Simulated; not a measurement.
# Ni2Tm4As4, PBE: a self-consistent calculation at fixed positions

Program: an electronic-structure code (development build), plane waves with its own PAW datasets. The cell is disordered. It was generated, and needn't be a real material.

## Input

Lengths are in Å, energies in eV and positions fractional. Keys for the starting density, mixing and convergence are left out.

```yaml
crystal:
  lattice:
    - [5.538669, 0.987721, 1.255807]
    - [-0.839543, 6.196193, -0.587329]
    - [-0.462461, 0.14607, 5.594378]
  atoms:
    - { symbol: Ni, position: [0.489211, 0.29646, 0.31111] }
    - { symbol: Ni, position: [0.844778, 0.896928, 0.096236] }
    - { symbol: Tm, position: [0.989069, 0.105046, 0.671326] }
    - { symbol: Tm, position: [0.01467, 0.339891, 0.184199] }
    - { symbol: Tm, position: [0.22551, 0.608825, 0.619983] }
    - { symbol: Tm, position: [0.46007, 0.042966, 0.891084] }
    - { symbol: As, position: [0.270623, 0.705192, 0.137579] }
    - { symbol: As, position: [0.759214, 0.567569, 0.897219] }
    - { symbol: As, position: [0.484032, 0.923532, 0.37757] }
    - { symbol: As, position: [0.795616, 0.698031, 0.448808] }
kpoints:
  mp_grid: { grid: [3, 3, 3], shift: [0.0, 0.5, 0.0] }
magnetization:
  spin_polarized: false
scf:
  occupations: { method: fermi_dirac }
  lower_state_search: "off"
hamiltonian:
  pseudopotentials: { kind: paw }
  xc: pbe
basis:
  ecutwfc: 420
```

## Result

- Free energy: -82751.6239 eV per cell, -8275.1624 eV per atom (its zero depends on the PAW datasets)
- Energy extrapolated to zero smearing: -82750.9464 eV per cell
- Valence electrons: 188
- k-points at the start of the run: 14
- Spin: not polarised

Electrons near each atom are the smooth valence density's integral over a sphere (radii in Å: Ni 1.38, Tm 1.40, As 1.40). The spheres may overlap, only waves up to 11 Å⁻¹ are summed, and the values aren't ionic charges.

| Atom | Electrons |
|---|---|
| Ni 1 | 17.43 |
| Ni 2 | 17.78 |
| Tm 3 | 20.99 |
| Tm 4 | 21.08 |
| Tm 5 | 21.04 |
| Tm 6 | 21.04 |
| As 7 | 14.26 |
| As 8 | 14.05 |
| As 9 | 14.46 |
| As 10 | 14.28 |

Long-wave Fourier components of the smooth valence density, as its integral over the cell times exp(-iG·r), in electrons:

| h k l | d, Å | Re | Im |
|---|---|---|---|
| 0 1 0 | 6.268 | 9.23 | 9.01 |
| 1 0 0 | 5.704 | 6.31 | -1.55 |
| 0 0 1 | 5.548 | 4.07 | -14.2 |
| 1 0 1 | 4.298 | 6.13 | 19.6 |
| 0 1 -1 | 4.284 | 14.9 | -13.7 |
| 1 1 0 | 4.280 | -18.3 | 6.07 |
| 1 -1 0 | 4.160 | -12.3 | 13.5 |
| 0 1 1 | 4.036 | 5.83 | 6.89 |
| 1 0 -1 | 3.719 | -4.73 | 3.02 |
| 1 -1 1 | 3.586 | -4.80 | -5.43 |
| 1 1 1 | 3.504 | -2.19 | 6.36 |
| 1 1 -1 | 3.284 | -21.7 | -19.3 |
| 0 2 0 | 3.134 | 2.38 | -15.2 |
| 1 -1 -1 | 3.119 | -7.75 | -8.59 |

This state isn't known to be the ground state.
